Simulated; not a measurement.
# Ga4Ca8H4, r2SCAN: a self-consistent calculation at fixed positions

Program: an electronic-structure code (development build), plane waves with its own PAW datasets. The cell is a known structure type with other elements put in, at an estimated volume. It was generated, and needn't be a real material.

## Input

Lengths are in Å, energies in eV and positions fractional. Keys for the starting density, mixing and convergence are left out.

```yaml
crystal:
  lattice:
    - [6.117579, 0.0, 0.0]
    - [3.05879, -5.884355, 0.0]
    - [0.599064, 0.0, -9.744362]
  atoms:
    - { symbol: Ga, position: [0.32971, 0.73732, 0.42199] }
    - { symbol: Ga, position: [0.93297, 0.73732, 0.07801] }
    - { symbol: Ga, position: [0.67029, 0.26268, 0.57801] }
    - { symbol: Ga, position: [0.06703, 0.26268, 0.92199] }
    - { symbol: Ca, position: [0.96452, 0.77844, 0.41871] }
    - { symbol: Ca, position: [0.25704, 0.77844, 0.08129] }
    - { symbol: Ca, position: [0.03548, 0.22156, 0.58129] }
    - { symbol: Ca, position: [0.74296, 0.22156, 0.91871] }
    - { symbol: Ca, position: [0.43754, 0.63738, 0.643] }
    - { symbol: Ca, position: [0.92508, 0.63738, 0.857] }
    - { symbol: Ca, position: [0.56246, 0.36262, 0.357] }
    - { symbol: Ca, position: [0.07492, 0.36262, 0.143] }
    - { symbol: H, position: [0.418, 0.88, 0.367] }
    - { symbol: H, position: [0.702, 0.88, 0.133] }
    - { symbol: H, position: [0.582, 0.12, 0.633] }
    - { symbol: H, position: [0.298, 0.12, 0.867] }
kpoints:
  mp_grid: { grid: [4, 3, 2], shift: [0.0, 0.0, 0.0] }
magnetization:
  spin_polarized: false
scf:
  occupations: { method: methfessel_paxton, width: 0.0104 }
  lower_state_search: "off"
hamiltonian:
  pseudopotentials: { kind: paw }
  xc: r2scan
basis:
  ecutwfc: 500
```

## Result

- Free energy: -29775.6830 eV per cell, -1860.9802 eV per atom (its zero depends on the PAW datasets)
- Energy extrapolated to zero smearing: -29775.6830 eV per cell
- Valence electrons: 136
- k-points at the start of the run: 14
- Spin: not polarised

Electrons near each atom are the smooth valence density's integral over a sphere (radii in Å: Ga 1.40, Ca 1.40, H 0.66). The spheres may overlap, only waves up to 11 Å⁻¹ are summed, and the values aren't ionic charges.

| Atom | Electrons |
|---|---|
| Ga 1 | 13.18 |
| Ga 2 | 13.17 |
| Ga 3 | 13.18 |
| Ga 4 | 13.17 |
| Ca 5 | 8.78 |
| Ca 6 | 8.78 |
| Ca 7 | 8.78 |
| Ca 8 | 8.78 |
| Ca 9 | 8.87 |
| Ca 10 | 8.87 |
| Ca 11 | 8.87 |
| Ca 12 | 8.87 |
| H 13 | 0.76 |
| H 14 | 0.76 |
| H 15 | 0.76 |
| H 16 | 0.76 |

Long-wave Fourier components of the smooth valence density, as its integral over the cell times exp(-iG·r), in electrons:

| h k l | d, Å | Re | Im |
|---|---|---|---|
| 0 1 0 | 5.884 | -16.9 | 0.00 |
| 1 0 0 | 5.420 | 22.6 | 0.00 |
| 1 1 0 | 5.420 | 22.6 | 0.00 |
| 0 1 1 | 5.037 | 20.0 | 0.00 |
| 0 1 -1 | 5.037 | -20.0 | 0.00 |
| 0 0 2 | 4.872 | 34.4 | 0.00 |
| 1 0 1 | 4.850 | 21.1 | 0.00 |
| 1 1 1 | 4.850 | -21.1 | 0.00 |
| 1 0 -1 | 4.631 | 42.6 | 0.00 |
| 1 1 -1 | 4.631 | -42.6 | 0.00 |
| 0 1 2 | 3.753 | 4.20 | 0.00 |
| 0 1 -2 | 3.753 | 4.22 | 0.00 |
| 1 0 2 | 3.726 | 11.5 | 0.00 |
| 1 1 2 | 3.726 | 11.5 | 0.00 |

This state isn't known to be the ground state.
